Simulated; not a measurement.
# Ta2LuIr2, r2SCAN: a self-consistent calculation at fixed positions

Program: an electronic-structure code (development build), plane waves with its own PAW datasets. The cell is a known structure type with other elements put in, at an estimated volume. It was generated, and needn't be a real material.

## Input

Lengths are in Å, energies in eV and positions fractional. Keys for the starting density, mixing and convergence are left out.

```yaml
crystal:
  lattice:
    - [0.0, 3.948436, 0.0]
    - [3.948436, 0.0, 0.0]
    - [1.974218, 1.974218, -5.240507]
  atoms:
    - { symbol: Ta, position: [0.75, 0.25, 0.5] }
    - { symbol: Ta, position: [0.25, 0.75, 0.5] }
    - { symbol: Lu, position: [0.0, 0.0, 0.0] }
    - { symbol: Ir, position: [0.375, 0.375, 0.25] }
    - { symbol: Ir, position: [0.625, 0.625, 0.75] }
kpoints:
  mp_grid: { grid: [5, 5, 4], shift: [0.5, 0.5, 0.0] }
magnetization:
  spin_polarized: false
scf:
  occupations: { method: fermi_dirac }
  lower_state_search: "off"
hamiltonian:
  pseudopotentials: { kind: paw }
  xc: r2scan
basis:
  ecutwfc: 500
```

## Result

- Free energy: -58529.3746 eV per cell, -11705.8749 eV per atom (its zero depends on the PAW datasets)
- Energy extrapolated to zero smearing: -58529.3299 eV per cell
- Valence electrons: 85
- k-points at the start of the run: 33
- Spin: not polarised

Electrons near each atom are the smooth valence density's integral over a sphere (radii in Å: Ta 1.40, Lu 1.40, Ir 1.40). The spheres may overlap, only waves up to 11 Å⁻¹ are summed, and the values aren't ionic charges.

| Atom | Electrons |
|---|---|
| Ta 1 | 12.31 |
| Ta 2 | 12.31 |
| Lu 3 | 22.95 |
| Ir 4 | 16.92 |
| Ir 5 | 16.92 |

Long-wave Fourier components of the smooth valence density, as its integral over the cell times exp(-iG·r), in electrons:

| h k l | d, Å | Re | Im |
|---|---|---|---|
| 0 0 1 | 5.240 | 1.19 | 0.00 |
| 0 1 0 | 3.695 | 2.36 | 0.00 |
| 0 1 1 | 3.695 | 2.36 | 0.00 |
| 1 0 0 | 3.695 | 2.36 | 0.00 |
| 1 0 1 | 3.695 | 2.36 | 0.00 |
| 1 1 1 | 2.792 | 22.8 | 0.00 |
| 1 -1 0 | 2.792 | 22.8 | 0.00 |
| 0 0 2 | 2.620 | 9.77 | 0.00 |
| 0 1 2 | 2.616 | 28.0 | 0.00 |
| 0 1 -1 | 2.616 | 28.0 | 0.00 |
| 1 0 2 | 2.616 | 28.0 | 0.00 |
| 1 0 -1 | 2.616 | 28.0 | 0.00 |
| 1 1 0 | 2.464 | 25.1 | 0.00 |
| 1 1 2 | 2.464 | 25.1 | 0.00 |

This state isn't known to be the ground state.
